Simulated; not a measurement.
# CsS7P2Cr, r2SCAN: a self-consistent calculation at fixed positions

Program: an electronic-structure code (development build), plane waves with its own PAW datasets. The cell is a crystal's, with a point defect. It was generated, and needn't be a real material.

## Input

Lengths are in Å, energies in eV and positions fractional. Keys for the starting density, mixing and convergence are left out.

```yaml
crystal:
  lattice:
    - [4.371397, 4.813627, 0.032938]
    - [4.35659, -4.800308, 0.063925]
    - [0.828662, 0.023101, -6.809412]
  atoms:
    - { symbol: Cs, position: [0.881765, 0.091093, 0.005561] }
    - { symbol: S, position: [0.482226, 0.514554, 0.49305] }
    - { symbol: P, position: [0.944941, 0.657701, 0.581844] }
    - { symbol: P, position: [0.338389, 0.067978, 0.414161] }
    - { symbol: Cr, position: [0.678766, 0.648241, 0.772987] }
    - { symbol: S, position: [0.364556, 0.339176, 0.237812] }
    - { symbol: S, position: [0.835387, 0.521129, 0.337794] }
    - { symbol: S, position: [0.466897, 0.157817, 0.674303] }
    - { symbol: S, position: [0.171377, 0.549288, 0.72297] }
    - { symbol: S, position: [0.453453, 0.825707, 0.28632] }
    - { symbol: S, position: [0.00936, 0.983222, 0.495872] }
kpoints:
  mp_grid: { grid: [3, 3, 3], shift: [0.5, 0.5, 0.0] }
magnetization:
  spin_polarized: false
scf:
  occupations: { method: fermi_dirac }
  lower_state_search: "off"
hamiltonian:
  pseudopotentials: { kind: paw }
  xc: r2scan
total_charge: -1
basis:
  ecutwfc: 500
```

## Result

- Free energy: -16919.2168 eV per cell, -1538.1106 eV per atom (its zero depends on the PAW datasets)
- Energy extrapolated to zero smearing: -16919.1063 eV per cell
- Valence electrons: 76
- k-points at the start of the run: 14
- Spin: not polarised

Electrons near each atom are the smooth valence density's integral over a sphere (radii in Å: Cs 1.40, S 1.32, P 1.39, Cr 1.40). The spheres may overlap, only waves up to 11 Å⁻¹ are summed, and the values aren't ionic charges.

| Atom | Electrons |
|---|---|
| Cs 1 | 6.70 |
| S 2 | 5.34 |
| P 3 | 5.64 |
| P 4 | 5.40 |
| Cr 5 | 13.32 |
| S 6 | 5.52 |
| S 7 | 5.41 |
| S 8 | 5.36 |
| S 9 | 5.49 |
| S 10 | 5.48 |
| S 11 | 5.51 |

Long-wave Fourier components of the smooth valence density, as its integral over the cell times exp(-iG·r), in electrons:

| h k l | d, Å | Re | Im |
|---|---|---|---|
| 0 0 1 | 6.818 | -15.1 | 7.10 |
| 1 0 0 | 6.448 | -6.69 | 6.78 |
| 0 1 0 | 6.434 | -7.76 | 7.26 |
| 1 0 1 | 4.900 | -5.73 | 6.97 |
| 0 1 1 | 4.870 | -4.94 | -11.2 |
| 1 -1 0 | 4.807 | 14.9 | -5.77 |
| 0 1 -1 | 4.509 | 12.5 | 3.56 |
| 1 0 -1 | 4.496 | 11.9 | 5.43 |
| 1 1 0 | 4.338 | -5.42 | -5.16 |
| 1 -1 1 | 3.941 | 0.79 | 17.1 |
| 1 -1 -1 | 3.917 | -3.11 | 4.13 |
| 1 1 1 | 3.857 | 2.39 | -4.75 |
| 1 1 -1 | 3.490 | 1.57 | 4.36 |
| 0 0 2 | 3.409 | -10.3 | 2.69 |

This state isn't known to be the ground state.
